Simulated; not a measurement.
# Rh3Cr3As3, r2SCAN: a self-consistent calculation at fixed positions

Program: an electronic-structure code (development build), plane waves with its own PAW datasets. The cell matches entry 1008980 of the Crystallography Open Database, at 1.016 times its volume per atom.

## Input

Lengths are in Å, energies in eV and positions fractional. Keys for the starting density, mixing and convergence are left out.

```yaml
crystal:
  lattice:
    - [6.41698, 0.0, 0.0]
    - [-3.20849, 5.557272, 0.0]
    - [0.0, 0.0, 3.737208]
  atoms:
    - { symbol: Rh, position: [0.261, 0.0, 0.0] }
    - { symbol: Rh, position: [0.739, 0.739, 0.0] }
    - { symbol: Rh, position: [0.0, 0.261, 0.0] }
    - { symbol: Cr, position: [0.588, 0.0, 0.5] }
    - { symbol: Cr, position: [0.412, 0.412, 0.5] }
    - { symbol: Cr, position: [0.0, 0.588, 0.5] }
    - { symbol: As, position: [0.0, 0.0, 0.5] }
    - { symbol: As, position: [0.3333, 0.6667, 0.0] }
    - { symbol: As, position: [0.6667, 0.3333, 0.0] }
kpoints:
  mp_grid: { grid: [3, 3, 5], shift: [0.0, 0.0, 0.0] }
magnetization:
  spin_polarized: false
scf:
  occupations: { method: tetrahedron }
  lower_state_search: "off"
hamiltonian:
  pseudopotentials: { kind: paw }
  xc: r2scan
basis:
  ecutwfc: 500
```

## Result

- Free energy: -43986.8889 eV per cell, -4887.4321 eV per atom (its zero depends on the PAW datasets)
- Valence electrons: 138
- k-points at the start of the run: 12
- Spin: not polarised

Electrons near each atom are the smooth valence density's integral over a sphere (radii in Å: Rh 1.40, Cr 1.40, As 1.40). The spheres may overlap, only waves up to 11 Å⁻¹ are summed, and the values aren't ionic charges.

| Atom | Electrons |
|---|---|
| Rh 1 | 16.55 |
| Rh 2 | 16.55 |
| Rh 3 | 16.55 |
| Cr 4 | 13.18 |
| Cr 5 | 13.17 |
| Cr 6 | 13.18 |
| As 7 | 14.61 |
| As 8 | 14.59 |
| As 9 | 14.59 |

Long-wave Fourier components of the smooth valence density, as its integral over the cell times exp(-iG·r), in electrons:

| h k l | d, Å | Re | Im |
|---|---|---|---|
| 1 0 0 | 5.557 | 4.09 | 0.00 |
| 0 1 0 | 5.557 | 4.09 | 0.00 |
| 1 -1 0 | 5.557 | 4.07 | 0.00 |
| 0 0 1 | 3.737 | 17.0 | 0.00 |
| 1 1 0 | 3.208 | 6.27 | -5.20 |
| 2 -1 0 | 3.208 | 6.27 | 5.20 |
| 1 -2 0 | 3.208 | 6.27 | -5.20 |
| 0 1 1 | 3.101 | -4.35 | 0.00 |
| 0 1 -1 | 3.101 | -4.35 | 0.00 |
| 1 0 1 | 3.101 | -4.35 | 0.00 |
| 1 0 -1 | 3.101 | -4.35 | 0.00 |
| 1 -1 1 | 3.101 | -4.36 | 0.00 |
| 1 -1 -1 | 3.101 | -4.36 | 0.00 |
| 2 0 0 | 2.779 | 6.91 | 0.00 |

This state isn't known to be the ground state.
